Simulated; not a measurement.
# Br4Be2SrO6GeTe, r2SCAN: a self-consistent calculation at fixed positions

Program: an electronic-structure code (development build), plane waves with its own PAW datasets. The cell is a stack of two films. It was generated, and needn't be a real material.

## Input

Lengths are in Å, energies in eV and positions fractional. Keys for the starting density, mixing and convergence are left out.

```yaml
crystal:
  lattice:
    - [6.802426, -0.014686, 0.006161]
    - [-2.007472, 4.760358, 0.037935]
    - [0.008012, 0.073608, 8.995443]
  atoms:
    - { symbol: Br, position: [0.759247, 0.837911, 0.462909] }
    - { symbol: Br, position: [0.211039, 0.572619, 0.356875] }
    - { symbol: Br, position: [0.95997, 0.940671, 0.058973] }
    - { symbol: Br, position: [0.575265, 0.254663, 0.237668] }
    - { symbol: Be, position: [0.485856, 0.957633, 0.413477] }
    - { symbol: Be, position: [0.481187, 0.454838, 0.405825] }
    - { symbol: Sr, position: [0.626448, 0.806842, 0.777682] }
    - { symbol: O, position: [0.959766, 0.171394, 0.755752] }
    - { symbol: O, position: [0.05847, 0.71181, 0.662523] }
    - { symbol: O, position: [0.823568, 0.529668, 0.899965] }
    - { symbol: O, position: [0.188066, 0.894068, 0.906618] }
    - { symbol: O, position: [0.280227, 0.449697, 0.807415] }
    - { symbol: O, position: [0.435632, 0.086663, 0.657715] }
    - { symbol: Ge, position: [0.062013, 0.519237, 0.845051] }
    - { symbol: Te, position: [0.188532, 0.089174, 0.71688] }
kpoints:
  mp_grid: { grid: [3, 4, 2], shift: [0.5, 0.0, 0.0] }
magnetization:
  spin_polarized: false
scf:
  occupations: { method: fermi_dirac, width: 0.0881 }
  lower_state_search: "off"
hamiltonian:
  pseudopotentials: { kind: paw }
  xc: r2scan
basis:
  ecutwfc: 500
```

## Result

- Free energy: -29619.8644 eV per cell, -1974.6576 eV per atom (its zero depends on the PAW datasets)
- Energy extrapolated to zero smearing: -29619.8020 eV per cell
- Valence electrons: 108
- k-points at the start of the run: 14
- Spin: not polarised

Electrons near each atom are the smooth valence density's integral over a sphere (radii in Å: Br 1.40, Be 1.31, Sr 1.40, O 0.95, Ge 1.40, Te 1.40). The spheres may overlap, only waves up to 11 Å⁻¹ are summed, and the values aren't ionic charges.

| Atom | Electrons |
|---|---|
| Br 1 | 6.20 |
| Br 2 | 6.15 |
| Br 3 | 6.05 |
| Br 4 | 6.20 |
| Be 5 | 1.98 |
| Be 6 | 2.02 |
| Sr 7 | 8.10 |
| O 8 | 5.97 |
| O 9 | 5.84 |
| O 10 | 5.72 |
| O 11 | 5.78 |
| O 12 | 5.98 |
| O 13 | 5.81 |
| Ge 14 | 15.16 |
| Te 15 | 15.74 |

Long-wave Fourier components of the smooth valence density, as its integral over the cell times exp(-iG·r), in electrons:

| h k l | d, Å | Re | Im |
|---|---|---|---|
| 0 0 1 | 8.995 | 5.16 | 45.2 |
| 1 0 0 | 6.262 | 19.8 | -16.2 |
| 1 0 1 | 5.159 | 30.1 | 19.5 |
| 1 0 -1 | 5.120 | -3.92 | -18.0 |
| 1 -1 0 | 4.795 | 0.38 | -6.17 |
| 0 1 0 | 4.755 | 3.54 | 4.90 |
| 0 0 2 | 4.497 | -28.8 | 16.6 |
| 1 -1 -1 | 4.250 | -4.60 | -4.28 |
| 0 1 1 | 4.233 | -8.67 | 4.33 |
| 1 -1 1 | 4.213 | -2.39 | -1.60 |
| 0 1 -1 | 4.176 | -7.26 | -2.74 |
| 1 0 2 | 3.667 | -0.07 | 20.5 |
| 1 0 -2 | 3.639 | -1.72 | 6.34 |
| 1 -1 -2 | 3.298 | 11.5 | 5.97 |

This state isn't known to be the ground state.
